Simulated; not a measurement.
# Fe2As2Mn2, PBE: a self-consistent calculation at fixed positions

Program: an electronic-structure code (development build), plane waves with its own PAW datasets. The cell is strained, with displaced atoms. It was generated, and needn't be a real material.

## Input

Lengths are in Å, energies in eV and positions fractional. Keys for the starting density, mixing and convergence are left out.

```yaml
crystal:
  lattice:
    - [3.735862, -0.022377, 0.010888]
    - [-0.022377, 3.703849, -0.007735]
    - [0.017439, -0.012388, 6.066231]
  atoms:
    - { symbol: Fe, position: [0.014853, 0.007855, 0.003263] }
    - { symbol: Fe, position: [0.486026, 0.523685, 0.037817] }
    - { symbol: As, position: [0.032791, 0.50118, 0.770619] }
    - { symbol: As, position: [0.494608, 0.005906, 0.266881] }
    - { symbol: Mn, position: [0.029439, 0.501742, 0.338529] }
    - { symbol: Mn, position: [0.508618, 0.018193, 0.682961] }
kpoints:
  mp_grid: { grid: [5, 5, 3], shift: [0.5, 0.0, 0.0] }
magnetization:
  spin_polarized: false
scf:
  occupations: { method: gaussian, width: 0.0417 }
  lower_state_search: "off"
hamiltonian:
  pseudopotentials: { kind: paw }
  xc: pbe
basis:
  ecutwfc: 420
```

## Result

- Free energy: -26469.6624 eV per cell, -4411.6104 eV per atom (its zero depends on the PAW datasets)
- Energy extrapolated to zero smearing: -26469.6588 eV per cell
- Valence electrons: 92
- k-points at the start of the run: 38
- Spin: not polarised

Electrons near each atom are the smooth valence density's integral over a sphere (radii in Å: Fe 1.40, As 1.40, Mn 1.40). The spheres may overlap, only waves up to 11 Å⁻¹ are summed, and the values aren't ionic charges.

| Atom | Electrons |
|---|---|
| Fe 1 | 16.19 |
| Fe 2 | 16.24 |
| As 3 | 14.48 |
| As 4 | 14.54 |
| Mn 5 | 14.41 |
| Mn 6 | 14.36 |

Long-wave Fourier components of the smooth valence density, as its integral over the cell times exp(-iG·r), in electrons:

| h k l | d, Å | Re | Im |
|---|---|---|---|
| 0 0 1 | 6.066 | 16.4 | -2.92 |
| 1 0 0 | 3.736 | -0.43 | -6.59 |
| 0 1 0 | 3.704 | 0.05 | -0.28 |
| 1 0 1 | 3.189 | 0.83 | 2.64 |
| 1 0 -1 | 3.173 | 2.29 | -5.73 |
| 0 1 -1 | 3.167 | -1.86 | 0.81 |
| 0 1 1 | 3.155 | 0.48 | 2.43 |
| 0 0 2 | 3.033 | -9.44 | 0.52 |
| 1 -1 0 | 2.646 | -16.2 | 4.29 |
| 1 1 0 | 2.614 | -15.8 | 3.26 |
| 1 -1 1 | 2.432 | 27.5 | -1.44 |
| 1 -1 -1 | 2.419 | 27.2 | 4.49 |
| 1 1 1 | 2.402 | 25.4 | -6.16 |
| 1 1 -1 | 2.400 | 29.0 | -0.38 |

This state isn't known to be the ground state.
